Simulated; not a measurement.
# Lu4Zn4, r2SCAN: a self-consistent calculation at fixed positions

Program: an electronic-structure code (development build), plane waves with its own PAW datasets. The cell is a known structure type with other elements put in, at an estimated volume, with no exact symmetry. It was generated, and needn't be a real material.

## Input

Lengths are in Å, energies in eV and positions fractional. Keys for the starting density, mixing and convergence are left out.

```yaml
crystal:
  lattice:
    - [3.59820794, 0.02961322, -3.5480448]
    - [0.03290245, 7.29176042, -0.02632499]
    - [3.65747873, 0.00328924, 3.60731458]
  atoms:
    - { symbol: Lu, position: [0.082525, 0.024731, 0.928746] }
    - { symbol: Lu, position: [0.992802, 0.507806, 0.017291] }
    - { symbol: Lu, position: [0.447845, 0.98138, 0.505192] }
    - { symbol: Lu, position: [0.542552, 0.496299, 0.487612] }
    - { symbol: Zn, position: [0.057035, 0.242779, 0.425645] }
    - { symbol: Zn, position: [0.952106, 0.74535, 0.506891] }
    - { symbol: Zn, position: [0.62754, 0.257546, 0.997248] }
    - { symbol: Zn, position: [0.525955, 0.718789, 0.03091] }
kpoints:
  mp_grid: { grid: [4, 3, 4], shift: [0.0, 0.0, 0.5] }
magnetization:
  spin_polarized: false
scf:
  occupations: { method: fermi_dirac }
  lower_state_search: "off"
hamiltonian:
  pseudopotentials: { kind: paw }
  xc: r2scan
basis:
  ecutwfc: 500
```

## Result

- Free energy: -72278.2425 eV per cell, -9034.7803 eV per atom (its zero depends on the PAW datasets)
- Energy extrapolated to zero smearing: -72278.1646 eV per cell
- Valence electrons: 148
- k-points at the start of the run: 24
- Spin: not polarised

Electrons near each atom are the smooth valence density's integral over a sphere (radii in Å: Lu 1.40, Zn 1.40). The spheres may overlap, only waves up to 11 Å⁻¹ are summed, and the values aren't ionic charges.

| Atom | Electrons |
|---|---|
| Lu 1 | 22.81 |
| Lu 2 | 22.84 |
| Lu 3 | 22.82 |
| Lu 4 | 22.77 |
| Zn 5 | 11.29 |
| Zn 6 | 11.24 |
| Zn 7 | 11.27 |
| Zn 8 | 11.23 |

Long-wave Fourier components of the smooth valence density, as its integral over the cell times exp(-iG·r), in electrons:

| h k l | d, Å | Re | Im |
|---|---|---|---|
| 0 1 0 | 7.291 | -2.94 | -0.48 |
| 0 0 1 | 5.137 | -1.23 | -0.14 |
| 1 0 0 | 5.053 | 1.28 | -2.19 |
| 0 1 1 | 4.202 | -5.95 | 8.07 |
| 0 1 -1 | 4.197 | -3.00 | -18.3 |
| 1 1 0 | 4.176 | -1.55 | -29.5 |
| 1 -1 0 | 4.131 | 1.62 | -17.3 |
| 0 2 0 | 3.646 | 37.6 | -6.49 |
| 1 0 1 | 3.627 | 40.6 | 5.93 |
| 1 0 -1 | 3.577 | 33.7 | -2.05 |
| 1 1 1 | 3.260 | 4.69 | 5.63 |
| 1 -1 1 | 3.236 | -2.76 | 9.47 |
| 1 1 -1 | 3.221 | 7.09 | -8.94 |
| 1 -1 -1 | 3.202 | -18.7 | -0.66 |

This state isn't known to be the ground state.
